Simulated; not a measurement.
# CuO2Cr, HSE06: a self-consistent calculation at fixed positions

Program: an electronic-structure code (development build), plane waves with its own PAW datasets. The cell is strained, with displaced atoms. It was generated, and needn't be a real material.

## Input

Lengths are in Å, energies in eV and positions fractional. Keys for the starting density, mixing and convergence are left out.

```yaml
crystal:
  lattice:
    - [2.98309, 0.010614, -0.007227]
    - [-1.482353, 2.587622, 0.004846]
    - [-0.019982, -1.725887, 5.704587]
  atoms:
    - { symbol: Cu, position: [0.043357, 0.011082, 0.001821], spin: 1.0 }
    - { symbol: O, position: [0.109606, 0.196978, 0.302597], spin: 0.0 }
    - { symbol: O, position: [0.813295, 0.774071, 0.707582], spin: 0.0 }
    - { symbol: Cr, position: [0.474787, 0.947335, 0.505338], spin: -3.0 }
kpoints:
  mp_grid: { grid: [4, 4, 2], shift: [0, 0, 0] }
magnetization:
  spin_polarized: true
scf:
  occupations: { method: fermi_dirac, width: 0.0407 }
hamiltonian:
  pseudopotentials: { kind: paw }
  xc: hse06
basis:
  ecutwfc: 420
```

## Result

The hybrid ran on the mesh above. Its free energy and density were then corrected to a 7×7×3 mesh, by adding the change that a PBE run showed between the two meshes.

- Free energy: -11136.0135 eV per cell, -2784.0034 eV per atom (its zero depends on the PAW datasets)
- Valence electrons: 45
- k-points at the start of the run: 20
- Spin: collinear
- Total spin moment of the cell: about -3.0 μB

Electrons near each atom are the smooth valence density's integral over a sphere (radii in Å: Cu 1.40, O 0.95, Cr 1.40). The spheres may overlap, only waves up to 11 Å⁻¹ are summed, and the values aren't ionic charges. The spin moments are the program's own, from other spheres that don't overlap.

| Atom | Electrons | Spin moment, μB |
|---|---|---|
| Cu 1 | 19.69 | 0.01 |
| O 2 | 5.82 | 0.01 |
| O 3 | 5.84 | 0.00 |
| Cr 4 | 13.65 | -2.41 |

Long-wave Fourier components of the smooth valence density, as its integral over the cell times exp(-iG·r), in electrons:

| h k l | d, Å | Re | Im |
|---|---|---|---|
| 0 0 1 | 5.705 | 2.05 | 0.31 |
| 0 0 2 | 2.853 | 16.1 | -0.46 |
| 0 1 -1 | 2.563 | 12.5 | -2.91 |
| 1 0 0 | 2.563 | 9.39 | -3.77 |
| 1 -1 0 | 2.551 | 12.3 | -0.16 |
| 1 0 -1 | 2.485 | 25.2 | -0.61 |
| 0 1 0 | 2.482 | 22.7 | 1.87 |
| 1 -1 1 | 2.465 | 21.4 | -4.33 |
| 0 1 -2 | 2.217 | 14.0 | 1.50 |
| 1 0 1 | 2.214 | 12.8 | -3.90 |
| 1 -1 -1 | 2.213 | 15.0 | -4.19 |
| 1 0 -2 | 2.071 | -1.06 | -6.26 |
| 0 1 1 | 2.068 | -1.15 | -3.33 |
| 1 -1 2 | 2.055 | -1.31 | -1.56 |

This state isn't known to be the ground state. A hybrid can settle in a wrong state on a partly filled d or f shell, so these values are doubtful.
